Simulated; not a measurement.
# Ca2Ho2Cl12Br, a composed functional +U: a self-consistent calculation at fixed positions

Program: an electronic-structure code (development build), plane waves with its own PAW datasets. The cell is a crystal's, with a point defect. It was generated, and needn't be a real material.

## Input

Lengths are in Å, energies in eV and positions fractional. Keys for the starting density, mixing and convergence are left out.

```yaml
crystal:
  lattice:
    - [3.460137, 5.680388, 0.082995]
    - [-3.202541, 5.531666, 0.177395]
    - [-0.177082, 0.282013, 12.414344]
  atoms:
    - { symbol: Ca, position: [0.667558, 0.661049, 0.750128] }
    - { symbol: Ca, position: [0.332848, 0.334411, 0.249181] }
    - { symbol: Ho, position: [0.00988, 0.993944, 0.753506], spin: 4.0 }
    - { symbol: Ho, position: [0.003258, 0.989195, 0.25356], spin: -4.0 }
    - { symbol: Cl, position: [0.332527, 0.978971, 0.631567] }
    - { symbol: Cl, position: [0.687802, 0.339225, 0.632926] }
    - { symbol: Cl, position: [0.977108, 0.68577, 0.628951] }
    - { symbol: Cl, position: [0.691191, 0.970171, 0.869574] }
    - { symbol: Cl, position: [0.978694, 0.325402, 0.866778] }
    - { symbol: Cl, position: [0.330111, 0.686648, 0.865103] }
    - { symbol: Cl, position: [0.655426, 0.026102, 0.370161] }
    - { symbol: Cl, position: [0.322197, 0.663685, 0.369331] }
    - { symbol: Cl, position: [0.024499, 0.313556, 0.367088] }
    - { symbol: Cl, position: [0.314386, 0.017084, 0.133076] }
    - { symbol: Cl, position: [0.015502, 0.672158, 0.134655] }
    - { symbol: Cl, position: [0.674726, 0.300188, 0.128159] }
    - { symbol: Br, position: [0.347182, 0.335771, 0.722692] }
kpoints:
  mp_grid: { grid: [3, 3, 2], shift: [0.5, 0.5, 0.0] }
magnetization:
  spin_polarized: true
scf:
  occupations: { method: fermi_dirac }
hamiltonian:
  pseudopotentials: { kind: paw }
  xc: { exchange: b88, correlation: lyp }
  hubbard:
    projectors: all-electron-ortho-atomic
    sites: [{ species: Ho, l: f, u_eff: 7.01 }]
basis:
  ecutwfc: 420
```

## Result

- Free energy: -42165.2317 eV per cell, -2480.3077 eV per atom (its zero depends on the PAW datasets)
- Energy extrapolated to zero smearing: -42165.0698 eV per cell
- Valence electrons: 153
- k-points at the start of the run: 10
- Spin: collinear
- Total spin moment of the cell: about 2.4 μB

Electrons near each atom are the smooth valence density's integral over a sphere (radii in Å: Ca 1.40, Ho 1.40, Cl 1.28, Br 1.40). The spheres may overlap, only waves up to 11 Å⁻¹ are summed, and the values aren't ionic charges. The spin moments are the program's own, from other spheres that don't overlap.

| Atom | Electrons | Spin moment, μB |
|---|---|---|
| Ca 1 | 8.72 | 0.00 |
| Ca 2 | 8.69 | 0.00 |
| Ho 3 | 18.87 | 3.97 |
| Ho 4 | 18.82 | -3.97 |
| Cl 5 | 6.26 | 0.19 |
| Cl 6 | 6.26 | 0.23 |
| Cl 7 | 6.24 | 0.19 |
| Cl 8 | 6.25 | 0.10 |
| Cl 9 | 6.27 | 0.08 |
| Cl 10 | 6.28 | 0.11 |
| Cl 11 | 6.25 | 0.02 |
| Cl 12 | 6.26 | 0.02 |
| Cl 13 | 6.25 | 0.02 |
| Cl 14 | 6.24 | 0.02 |
| Cl 15 | 6.26 | 0.02 |
| Cl 16 | 6.23 | 0.03 |
| Br 17 | 5.89 | 0.88 |

Long-wave Fourier components of the smooth valence density, as its integral over the cell times exp(-iG·r), in electrons:

| h k l | d, Å | Re | Im |
|---|---|---|---|
| 0 0 1 | 12.400 | -1.26 | 6.24 |
| 0 0 2 | 6.200 | -64.3 | -0.18 |
| 1 0 0 | 5.841 | 27.0 | -5.64 |
| 0 1 0 | 5.608 | 27.4 | -2.62 |
| 1 1 0 | 5.597 | 27.7 | 4.61 |
| 1 0 -1 | 5.288 | 13.0 | 3.81 |
| 1 0 1 | 5.280 | -10.8 | -1.30 |
| 0 1 1 | 5.206 | -10.6 | -2.51 |
| 1 1 1 | 5.194 | 14.5 | -1.82 |
| 0 1 -1 | 5.019 | 12.9 | 3.62 |
| 1 1 -1 | 5.014 | -12.7 | 0.84 |
| 0 1 2 | 4.264 | -23.9 | 3.66 |
| 1 0 -2 | 4.255 | -22.5 | 3.48 |
| 1 1 2 | 4.255 | -22.3 | -1.53 |

This state isn't known to be the ground state. An open f shell has many self-consistent states, and a run often ends in a higher one.
